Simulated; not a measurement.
# InBiAg2, BLYP: a self-consistent calculation at fixed positions

Program: an electronic-structure code (development build), plane waves with its own PAW datasets. The cell is a known structure type with other elements put in, at an estimated volume, with no exact symmetry. It was generated, and needn't be a real material.

## Input

Lengths are in Å, energies in eV and positions fractional. Keys for the starting density, mixing and convergence are left out.

```yaml
crystal:
  lattice:
    - [0.05497771, 3.58546533, 3.53006295]
    - [3.60441808, 0.04696686, 3.53807481]
    - [3.64701224, 3.63607034, 0.0043727]
  atoms:
    - { symbol: In, position: [0.988952, 0.958265, 0.060388] }
    - { symbol: Bi, position: [0.381775, 0.567232, 0.55782] }
    - { symbol: Ag, position: [0.232595, 0.31912, 0.226255] }
    - { symbol: Ag, position: [0.712101, 0.762649, 0.809231] }
kpoints:
  mp_grid: { grid: [5, 5, 4], shift: [0.0, 0.5, 0.5] }
magnetization:
  spin_polarized: false
scf:
  occupations: { method: gaussian, width: 0.0205 }
  lower_state_search: "off"
hamiltonian:
  pseudopotentials: { kind: paw }
  xc: blyp
basis:
  ecutwfc: 420
```

## Result

- Free energy: -33249.3692 eV per cell, -8312.3423 eV per atom (its zero depends on the PAW datasets)
- Energy extrapolated to zero smearing: -33249.3689 eV per cell
- Valence electrons: 66
- k-points at the start of the run: 50
- Spin: not polarised

Electrons near each atom are the smooth valence density's integral over a sphere (radii in Å: In 1.40, Bi 1.40, Ag 1.40). The spheres may overlap, only waves up to 11 Å⁻¹ are summed, and the values aren't ionic charges.

| Atom | Electrons |
|---|---|
| In 1 | 11.51 |
| Bi 2 | 12.91 |
| Ag 3 | 18.09 |
| Ag 4 | 18.05 |

Long-wave Fourier components of the smooth valence density, as its integral over the cell times exp(-iG·r), in electrons:

| h k l | d, Å | Re | Im |
|---|---|---|---|
| 1 1 1 | 4.165 | -1.49 | 0.09 |
| 0 0 1 | 4.158 | 6.86 | -0.69 |
| 0 1 0 | 4.094 | -5.46 | 8.01 |
| 1 0 0 | 4.081 | -0.11 | -6.61 |
| 0 1 1 | 3.597 | -11.0 | 2.48 |
| 1 0 1 | 3.586 | -10.7 | -0.89 |
| 1 1 0 | 3.532 | -10.2 | 8.01 |
| 1 1 2 | 2.575 | 32.4 | -11.7 |
| 1 2 1 | 2.525 | 31.3 | -11.0 |
| 0 1 -1 | 2.518 | 30.9 | 0.52 |
| 1 0 -1 | 2.516 | 28.4 | 14.2 |
| 2 1 1 | 2.515 | 33.0 | 3.72 |
| 1 -1 0 | 2.506 | 28.3 | 13.6 |
| 1 2 2 | 2.183 | 3.43 | 1.88 |

This state isn't known to be the ground state.
